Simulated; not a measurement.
# ZrCo3B2, a composed functional: a self-consistent calculation at fixed positions

Program: an electronic-structure code (development build), plane waves with its own PAW datasets. The cell matches entry 1510632 of the Crystallography Open Database, at 1.042 times its volume per atom.

## Input

Lengths are in Å, energies in eV and positions fractional. Keys for the starting density, mixing and convergence are left out.

```yaml
crystal:
  lattice:
    - [2.464805, 4.269166, 0.0]
    - [-2.464805, 4.269166, 0.0]
    - [0.0, 0.0, 3.084681]
  atoms:
    - { symbol: Zr, position: [0.0, 0.0, 0.0] }
    - { symbol: Co, position: [0.5, 0.5, 0.5] }
    - { symbol: Co, position: [0.5, 0.0, 0.5] }
    - { symbol: Co, position: [0.0, 0.5, 0.5] }
    - { symbol: B, position: [0.3333, 0.3334, 0.0] }
    - { symbol: B, position: [0.6666, 0.6667, 0.0] }
kpoints:
  mp_grid: { grid: [4, 4, 6], shift: [0.0, 0.0, 0.5] }
magnetization:
  spin_polarized: false
scf:
  occupations: { method: fermi_dirac }
  lower_state_search: "off"
hamiltonian:
  pseudopotentials: { kind: paw }
  xc: { exchange: rpbe, correlation: lyp }
basis:
  ecutwfc: 420
```

## Result

- Free energy: -19899.7018 eV per cell, -3316.6170 eV per atom (its zero depends on the PAW datasets)
- Energy extrapolated to zero smearing: -19899.6368 eV per cell
- Valence electrons: 69
- k-points at the start of the run: 21
- Spin: not polarised

Electrons near each atom are the smooth valence density's integral over a sphere (radii in Å: Zr 1.40, Co 1.39, B 1.15). The spheres may overlap, only waves up to 11 Å⁻¹ are summed, and the values aren't ionic charges.

| Atom | Electrons |
|---|---|
| Zr 1 | 9.94 |
| Co 2 | 17.42 |
| Co 3 | 17.42 |
| Co 4 | 17.42 |
| B 5 | 3.02 |
| B 6 | 3.02 |

Long-wave Fourier components of the smooth valence density, as its integral over the cell times exp(-iG·r), in electrons:

| h k l | d, Å | Re | Im |
|---|---|---|---|
| 0 1 0 | 4.269 | -8.40 | 0.00 |
| 1 0 0 | 4.269 | -8.40 | 0.00 |
| 1 1 0 | 4.269 | -8.40 | 0.00 |
| 0 0 1 | 3.085 | -29.5 | 0.00 |
| 0 1 1 | 2.500 | 15.0 | 0.00 |
| 0 1 -1 | 2.500 | 15.0 | 0.00 |
| 1 0 1 | 2.500 | 15.0 | 0.00 |
| 1 0 -1 | 2.500 | 15.0 | 0.00 |
| 1 1 1 | 2.500 | 15.0 | 0.00 |
| 1 1 -1 | 2.500 | 15.0 | 0.00 |
| 1 -1 0 | 2.465 | -4.87 | 0.00 |
| 1 2 0 | 2.465 | -4.87 | 0.00 |
| 2 1 0 | 2.465 | -4.87 | 0.00 |
| 0 2 0 | 2.135 | 33.1 | 0.00 |

This state isn't known to be the ground state.
